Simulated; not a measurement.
# Ge2Co2Se2, a composed functional: a self-consistent calculation at fixed positions

Program: an electronic-structure code (development build), plane waves with its own PAW datasets. The cell is a known structure type with other elements put in, at an estimated volume. It was generated, and needn't be a real material.

## Input

Lengths are in Å, energies in eV and positions fractional. Keys for the starting density, mixing and convergence are left out.

```yaml
crystal:
  lattice:
    - [3.51246657, 0.0, 0.0]
    - [0.0, 3.51246657, 0.0]
    - [0.0, 0.0, 7.84355709]
  atoms:
    - { symbol: Ge, position: [0.0, 0.0, 0.0] }
    - { symbol: Ge, position: [0.5, 0.5, 0.0] }
    - { symbol: Co, position: [0.0, 0.5, 0.268], spin: 3.0 }
    - { symbol: Co, position: [0.5, 0.0, 0.732], spin: 3.0 }
    - { symbol: Se, position: [0.0, 0.5, 0.618] }
    - { symbol: Se, position: [0.5, 0.0, 0.382] }
kpoints:
  mp_grid: { grid: [5, 5, 3], shift: [0, 0, 0] }
magnetization:
  spin_polarized: true
scf:
  occupations: { method: gaussian, width: 0.1421 }
hamiltonian:
  pseudopotentials: { kind: paw }
  xc: { exchange: pbe, correlation: pbe, exx: { coeff: 0.257 } }
basis:
  ecutwfc: 420
```

## Result

- Free energy: -29779.9553 eV per cell, -4963.3259 eV per atom (its zero depends on the PAW datasets)
- Energy extrapolated to zero smearing: -29779.9547 eV per cell
- Valence electrons: 94
- k-points at the start of the run: 12
- Spin: collinear
- Total spin moment of the cell: about 3.9 μB

Electrons near each atom are the smooth valence density's integral over a sphere (radii in Å: Ge 1.40, Co 1.39, Se 1.40). The spheres may overlap, only waves up to 11 Å⁻¹ are summed, and the values aren't ionic charges. The spin moments are the program's own, from other spheres that don't overlap.

| Atom | Electrons | Spin moment, μB |
|---|---|---|
| Ge 1 | 13.18 | 0.01 |
| Ge 2 | 13.18 | 0.01 |
| Co 3 | 16.24 | 2.34 |
| Co 4 | 16.31 | 2.13 |
| Se 5 | 15.02 | -0.23 |
| Se 6 | 15.06 | -0.14 |

Long-wave Fourier components of the smooth valence density, as its integral over the cell times exp(-iG·r), in electrons:

| h k l | d, Å | Re | Im |
|---|---|---|---|
| 0 0 1 | 7.844 | 0.39 | 0.02 |
| 0 0 2 | 3.922 | -3.14 | -0.02 |
| 0 1 0 | 3.513 | 0.03 | 0.00 |
| 1 0 0 | 3.513 | -0.03 | 0.00 |
| 0 1 1 | 3.206 | -0.02 | 10.4 |
| 0 1 -1 | 3.206 | -0.02 | -10.4 |
| 1 0 1 | 3.206 | 0.02 | -10.4 |
| 1 0 -1 | 3.206 | 0.02 | 10.4 |
| 0 1 2 | 2.616 | -0.06 | 14.5 |
| 0 1 -2 | 2.616 | -0.06 | -14.5 |
| 1 0 2 | 2.616 | 0.06 | -14.5 |
| 1 0 -2 | 2.616 | 0.06 | 14.5 |
| 0 0 3 | 2.615 | 37.5 | -0.12 |
| 1 1 0 | 2.484 | -24.3 | 0.00 |

This state isn't known to be the ground state.
